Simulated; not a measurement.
# Ni2TbP2, PBE +U: a self-consistent calculation at fixed positions

Program: an electronic-structure code (development build), plane waves with its own PAW datasets. The cell matches entry 1539029 of the Crystallography Open Database, at 0.967 times its volume per atom.

## Input

Lengths are in Å, energies in eV and positions fractional. Keys for the starting density, mixing and convergence are left out.

```yaml
crystal:
  lattice:
    - [-1.91278777, 1.91278777, 4.62760869]
    - [1.91278777, -1.91278777, 4.62760869]
    - [1.91278777, 1.91278777, -4.62760869]
  atoms:
    - { symbol: Ni, position: [0.75, 0.25, 0.5] }
    - { symbol: Ni, position: [0.25, 0.75, 0.5] }
    - { symbol: Tb, position: [0.0, 0.0, 0.0] }
    - { symbol: P, position: [0.376, 0.376, 0.0] }
    - { symbol: P, position: [0.624, 0.624, 0.0] }
kpoints:
  mp_grid: { grid: [5, 5, 7], shift: [0.5, 0.5, 0.0] }
magnetization:
  spin_polarized: true
scf:
  occupations: { method: fermi_dirac }
hamiltonian:
  pseudopotentials: { kind: paw }
  xc: pbe
  hubbard:
    projectors: all-electron-ortho-atomic
    sites:
      - { species: Ni, l: d, u_eff: 6.04 }
      - { species: Tb, l: f, u_eff: 2.62 }
basis:
  ecutwfc: 420
```

## Result

- Free energy: -23133.9216 eV per cell, -4626.7843 eV per atom (its zero depends on the PAW datasets)
- Energy extrapolated to zero smearing: -23133.8981 eV per cell
- Valence electrons: 65
- k-points at the start of the run: 88 (the crystal's symmetry wasn't imposed)
- Spin: collinear
- Total spin moment of the cell: about 6.0 μB

Electrons near each atom are the smooth valence density's integral over a sphere (radii in Å: Ni 1.38, Tb 1.40, P 1.39). The spheres may overlap, only waves up to 11 Å⁻¹ are summed, and the values aren't ionic charges. The spin moments are the program's own, from other spheres that don't overlap.

| Atom | Electrons | Spin moment, μB |
|---|---|---|
| Ni 1 | 18.44 | -0.02 |
| Ni 2 | 18.44 | -0.02 |
| Tb 3 | 16.91 | 5.98 |
| P 4 | 5.15 | -0.02 |
| P 5 | 5.15 | -0.02 |

Long-wave Fourier components of the smooth valence density, as its integral over the cell times exp(-iG·r), in electrons:

| h k l | d, Å | Re | Im |
|---|---|---|---|
| 1 1 -1 | 4.628 | -16.9 | 0.00 |
| 0 1 0 | 3.535 | 9.53 | 0.00 |
| 0 1 -1 | 3.535 | 9.53 | 0.00 |
| 1 0 0 | 3.535 | 9.53 | 0.00 |
| 1 0 -1 | 3.535 | 9.53 | 0.00 |
| 0 0 1 | 2.705 | -12.8 | 0.00 |
| 1 -1 0 | 2.705 | -12.8 | 0.00 |
| 1 2 -2 | 2.401 | 10.7 | 0.00 |
| 1 2 -1 | 2.401 | 10.7 | 0.00 |
| 2 1 -2 | 2.401 | 10.7 | 0.00 |
| 2 1 -1 | 2.401 | 10.7 | 0.00 |
| 0 2 -1 | 2.335 | 32.9 | 0.00 |
| 1 1 0 | 2.335 | 32.9 | 0.00 |
| 1 1 -2 | 2.335 | 32.9 | 0.00 |

This state isn't known to be the ground state. An open f shell has many self-consistent states, and a run often ends in a higher one.
